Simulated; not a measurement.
# PdLi2O2, a composed functional: a self-consistent calculation at fixed positions

Program: an electronic-structure code (development build), plane waves with its own PAW datasets. The cell is strained, with displaced atoms. It was generated, and needn't be a real material.

## Input

Lengths are in Å, energies in eV and positions fractional. Keys for the starting density, mixing and convergence are left out.

```yaml
crystal:
  lattice:
    - [0.069342, 3.140052, 0.037936]
    - [3.69091, 0.087173, -0.10788]
    - [2.015034, 1.553974, -4.756724]
  atoms:
    - { symbol: Pd, position: [0.99386, 0.001907, 0.993441] }
    - { symbol: Li, position: [0.241777, 0.255864, 0.480579] }
    - { symbol: Li, position: [0.716923, 0.753599, 0.534245] }
    - { symbol: O, position: [0.664682, 0.180561, 0.695183] }
    - { symbol: O, position: [0.367652, 0.863636, 0.264403] }
kpoints:
  mp_grid: { grid: [4, 3, 2], shift: [0, 0, 0] }
magnetization:
  spin_polarized: false
scf:
  occupations: { method: fermi_dirac }
hamiltonian:
  pseudopotentials: { kind: paw }
  xc:
    exchange: pbe
    correlation: pbe
    exx: { coeff: 0.459, omega: 0.175 }
basis:
  ecutwfc: 420
```

## Result

The hybrid ran on the mesh above. Its free energy and density were then corrected to a 6×5×4 mesh, by adding the change that a PBE run showed between the two meshes.

- Free energy: -8523.0253 eV per cell, -1704.6051 eV per atom (its zero depends on the PAW datasets)
- Valence electrons: 36
- k-points at the start of the run: 14
- Spin: not polarised

Electrons near each atom are the smooth valence density's integral over a sphere (radii in Å: Pd 1.40, Li 1.40, O 0.95). The spheres may overlap, only waves up to 11 Å⁻¹ are summed, and the values aren't ionic charges.

| Atom | Electrons |
|---|---|
| Pd 1 | 17.46 |
| Li 2 | 3.90 |
| Li 3 | 3.59 |
| O 4 | 5.76 |
| O 5 | 5.74 |

Long-wave Fourier components of the smooth valence density, as the integral over the cell of the density times exp(-iG·r), in electrons:

| h k l | d, Å | Re | Im |
|---|---|---|---|
| 0 0 1 | 4.715 | 7.85 | 0.52 |
| 0 1 1 | 3.501 | 19.1 | 0.37 |
| 0 1 0 | 3.365 | 17.6 | -0.92 |
| 1 0 0 | 3.001 | 5.95 | 0.97 |
| 1 0 1 | 2.953 | 5.21 | 0.74 |
| 0 1 2 | 2.463 | 4.07 | -0.20 |
| 1 1 1 | 2.445 | 5.35 | 1.71 |
| 0 0 2 | 2.357 | 5.96 | -1.22 |
| 1 -1 0 | 2.335 | 5.04 | 0.72 |
| 0 1 -1 | 2.325 | 2.94 | 1.33 |
| 1 0 -1 | 2.251 | 16.0 | -1.38 |
| 1 0 2 | 2.191 | 15.4 | 1.98 |
| 1 1 2 | 2.187 | 5.91 | 0.90 |
| 1 1 0 | 2.155 | 7.48 | -0.67 |

This state isn't known to be the ground state.
